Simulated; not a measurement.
# Sr2Au4, r2SCAN: a self-consistent calculation at fixed positions

Program: an electronic-structure code (development build), plane waves with its own PAW datasets. The cell matches entry 1510467 of the Crystallography Open Database, at 1.027 times its volume per atom.

## Input

Lengths are in Å, energies in eV and positions fractional. Keys for the starting density, mixing and convergence are left out.

```yaml
crystal:
  lattice:
    - [-2.371259, 3.778373, 4.154243]
    - [4.742517, 0.0, 0.0]
    - [2.371259, 3.778373, -4.154243]
  atoms:
    - { symbol: Sr, position: [0.8, 0.55, 0.7] }
    - { symbol: Sr, position: [0.2, 0.45, 0.3] }
    - { symbol: Au, position: [0.22, 0.16, 0.9] }
    - { symbol: Au, position: [0.6, 0.16, 0.28] }
    - { symbol: Au, position: [0.78, 0.84, 0.1] }
    - { symbol: Au, position: [0.4, 0.84, 0.72] }
kpoints:
  mp_grid: { grid: [3, 5, 3], shift: [0.5, 0.5, 0.5] }
magnetization:
  spin_polarized: false
scf:
  occupations: { method: fermi_dirac, width: 0.0158 }
  lower_state_search: "off"
hamiltonian:
  pseudopotentials: { kind: paw }
  xc: r2scan
basis:
  ecutwfc: 500
```

## Result

- Free energy: -59768.9253 eV per cell, -9961.4876 eV per atom (its zero depends on the PAW datasets)
- Energy extrapolated to zero smearing: -59768.9238 eV per cell
- Valence electrons: 96
- k-points at the start of the run: 16
- Spin: not polarised

Electrons near each atom are the smooth valence density's integral over a sphere (radii in Å: Sr 1.40, Au 1.40). The spheres may overlap, only waves up to 11 Å⁻¹ are summed, and the values aren't ionic charges.

| Atom | Electrons |
|---|---|
| Sr 1 | 8.00 |
| Sr 2 | 8.00 |
| Au 3 | 17.88 |
| Au 4 | 17.88 |
| Au 5 | 17.88 |
| Au 6 | 17.88 |

Long-wave Fourier components of the smooth valence density, as its integral over the cell times exp(-iG·r), in electrons:

| h k l | d, Å | Re | Im |
|---|---|---|---|
| 0 0 1 | 5.590 | 15.8 | 0.00 |
| 1 0 0 | 5.590 | -15.8 | 0.00 |
| 1 0 -1 | 4.154 | -14.7 | 0.00 |
| 1 -1 -1 | 4.119 | 19.5 | 0.00 |
| 0 1 0 | 4.119 | 19.5 | 0.00 |
| 0 1 1 | 4.017 | 0.03 | 0.00 |
| 1 -1 0 | 4.017 | -0.03 | 0.00 |
| 1 0 1 | 3.778 | 29.1 | 0.00 |
| 0 1 -1 | 2.888 | 20.2 | 0.00 |
| 1 1 0 | 2.888 | -20.2 | 0.00 |
| 1 -1 -2 | 2.888 | 20.2 | 0.00 |
| 2 -1 -1 | 2.888 | -20.2 | 0.00 |
| 0 0 2 | 2.795 | -20.5 | 0.00 |
| 2 0 0 | 2.795 | -20.5 | 0.00 |

This state isn't known to be the ground state.
